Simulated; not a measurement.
# BaHg8B2, r2SCAN: a self-consistent calculation at fixed positions

Program: an electronic-structure code (development build), plane waves with its own PAW datasets. The cell is a known structure type with other elements put in, at an estimated volume. It was generated, and needn't be a real material.

## Input

Lengths are in Å, energies in eV and positions fractional. Keys for the starting density, mixing and convergence are left out.

```yaml
crystal:
  lattice:
    - [0.0, 6.290439, 0.0]
    - [7.850031, -3.145219, 0.0]
    - [2.224483, 0.0, -5.546427]
  atoms:
    - { symbol: Ba, position: [0.0, 0.0, 0.0] }
    - { symbol: Hg, position: [0.601, 0.202, 0.0727] }
    - { symbol: Hg, position: [0.399, 0.798, 0.9273] }
    - { symbol: Hg, position: [0.7704, 0.5408, 0.1493] }
    - { symbol: Hg, position: [0.2296, 0.4592, 0.8507] }
    - { symbol: Hg, position: [0.3872, 0.2308, 0.4677] }
    - { symbol: Hg, position: [0.1564, 0.7692, 0.5323] }
    - { symbol: Hg, position: [0.6128, 0.7692, 0.5323] }
    - { symbol: Hg, position: [0.8436, 0.2308, 0.4677] }
    - { symbol: B, position: [0.6531, 0.3062, 0.2916] }
    - { symbol: B, position: [0.3469, 0.6938, 0.7084] }
kpoints:
  mp_grid: { grid: [3, 3, 3], shift: [0.0, 0.5, 0.5] }
magnetization:
  spin_polarized: false
scf:
  occupations: { method: methfessel_paxton, width: 0.0315 }
  lower_state_search: "off"
hamiltonian:
  pseudopotentials: { kind: paw }
  xc: r2scan
basis:
  ecutwfc: 500
```

## Result

- Free energy: -116879.0179 eV per cell, -10625.3653 eV per atom (its zero depends on the PAW datasets)
- Energy extrapolated to zero smearing: -116879.0173 eV per cell
- Valence electrons: 176
- k-points at the start of the run: 10
- Spin: not polarised

Electrons near each atom are the smooth valence density's integral over a sphere (radii in Å: Ba 1.40, Hg 1.40, B 1.15). The spheres may overlap, only waves up to 11 Å⁻¹ are summed, and the values aren't ionic charges.

| Atom | Electrons |
|---|---|
| Ba 1 | 7.39 |
| Hg 2 | 18.99 |
| Hg 3 | 18.99 |
| Hg 4 | 19.07 |
| Hg 5 | 19.07 |
| Hg 6 | 19.03 |
| Hg 7 | 19.03 |
| Hg 8 | 19.03 |
| Hg 9 | 19.03 |
| B 10 | 6.01 |
| B 11 | 6.01 |

Long-wave Fourier components of the smooth valence density, as its integral over the cell times exp(-iG·r), in electrons:

| h k l | d, Å | Re | Im |
|---|---|---|---|
| 0 1 0 | 7.286 | -9.49 | 0.00 |
| 1 0 0 | 5.775 | -26.3 | 0.00 |
| 1 -1 0 | 5.775 | -26.3 | 0.00 |
| 0 0 1 | 5.546 | -10.5 | 0.00 |
| 0 1 1 | 5.511 | -36.6 | 0.00 |
| 1 0 1 | 4.332 | 30.0 | 0.00 |
| 1 -1 -1 | 4.332 | 30.0 | 0.00 |
| 1 1 0 | 3.845 | 11.8 | 0.00 |
| 1 -2 0 | 3.845 | 11.8 | 0.00 |
| 0 1 -1 | 3.786 | 10.7 | 0.00 |
| 0 2 1 | 3.753 | 35.3 | 0.00 |
| 1 0 -1 | 3.735 | -42.8 | 0.00 |
| 1 -1 1 | 3.735 | -42.8 | 0.00 |
| 1 1 1 | 3.713 | -5.90 | 0.00 |

This state isn't known to be the ground state.
